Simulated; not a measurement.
# Bi2Tm2S8B2, a composed functional: a self-consistent calculation at fixed positions

Program: an electronic-structure code (development build), plane waves with its own PAW datasets. The cell is a known structure type with other elements put in, at an estimated volume. It was generated, and needn't be a real material.

## Input

Lengths are in Å, energies in eV and positions fractional. Keys for the starting density, mixing and convergence are left out.

```yaml
crystal:
  lattice:
    - [0.0, 6.00619337, 0.0]
    - [7.20710532, -3.00309718, 0.0]
    - [1.46218334, 0.0, -7.12065268]
  atoms:
    - { symbol: Bi, position: [0.4535, 0.907, 0.2573] }
    - { symbol: Bi, position: [0.5465, 0.093, 0.7427] }
    - { symbol: Tm, position: [0.81908, 0.63816, 0.69226] }
    - { symbol: Tm, position: [0.18092, 0.36184, 0.30774] }
    - { symbol: S, position: [0.3411, 0.6822, 0.5497] }
    - { symbol: S, position: [0.6589, 0.3178, 0.4503] }
    - { symbol: S, position: [0.9657, 0.9314, 0.3195] }
    - { symbol: S, position: [0.0343, 0.0686, 0.6805] }
    - { symbol: S, position: [0.61098, 0.71916, 0.0688] }
    - { symbol: S, position: [0.89182, 0.28084, 0.9312] }
    - { symbol: S, position: [0.38902, 0.28084, 0.9312] }
    - { symbol: S, position: [0.10818, 0.71916, 0.0688] }
    - { symbol: B, position: [0.8969, 0.7938, 0.1556] }
    - { symbol: B, position: [0.1031, 0.2062, 0.8444] }
kpoints:
  mp_grid: { grid: [3, 3, 3], shift: [0.0, 0.0, 0.5] }
magnetization:
  spin_polarized: false
scf:
  occupations: { method: fermi_dirac }
  lower_state_search: "off"
hamiltonian:
  pseudopotentials: { kind: paw }
  xc:
    exchange: { pbe: { weight: 1.0, kappa: 0.722, mu: 0.1699 } }
    correlation: pbesol
basis:
  ecutwfc: 420
```

## Result

- Free energy: -57836.7409 eV per cell, -4131.1958 eV per atom (its zero depends on the PAW datasets)
- Energy extrapolated to zero smearing: -57836.3602 eV per cell
- Valence electrons: 130
- k-points at the start of the run: 10
- Spin: not polarised

Electrons near each atom are the smooth valence density's integral over a sphere (radii in Å: Bi 1.40, Tm 1.40, S 1.32, B 1.15). The spheres may overlap, only waves up to 11 Å⁻¹ are summed, and the values aren't ionic charges.

| Atom | Electrons |
|---|---|
| Bi 1 | 12.83 |
| Bi 2 | 12.83 |
| Tm 3 | 20.74 |
| Tm 4 | 20.74 |
| S 5 | 5.34 |
| S 6 | 5.34 |
| S 7 | 5.64 |
| S 8 | 5.64 |
| S 9 | 5.61 |
| S 10 | 5.61 |
| S 11 | 5.61 |
| S 12 | 5.61 |
| B 13 | 3.74 |
| B 14 | 3.74 |

Long-wave Fourier components of the smooth valence density, as its integral over the cell times exp(-iG·r), in electrons:

| h k l | d, Å | Re | Im |
|---|---|---|---|
| 0 0 1 | 7.121 | -8.74 | 0.00 |
| 0 1 0 | 7.060 | -2.93 | 0.00 |
| 0 1 1 | 5.609 | 2.98 | 0.00 |
| 1 0 0 | 5.527 | 1.77 | 0.00 |
| 1 -1 0 | 5.527 | 1.77 | 0.00 |
| 0 1 -1 | 4.574 | 9.57 | 0.00 |
| 1 0 1 | 4.543 | -34.1 | 0.00 |
| 1 -1 -1 | 4.543 | -34.1 | 0.00 |
| 1 0 -1 | 4.208 | 29.6 | 0.00 |
| 1 -1 1 | 4.208 | 29.6 | 0.00 |
| 1 1 0 | 3.705 | -34.6 | 0.00 |
| 1 -2 0 | 3.705 | -34.6 | 0.00 |
| 0 0 2 | 3.560 | -35.4 | 0.00 |
| 0 2 0 | 3.530 | -13.7 | 0.00 |

This state isn't known to be the ground state.
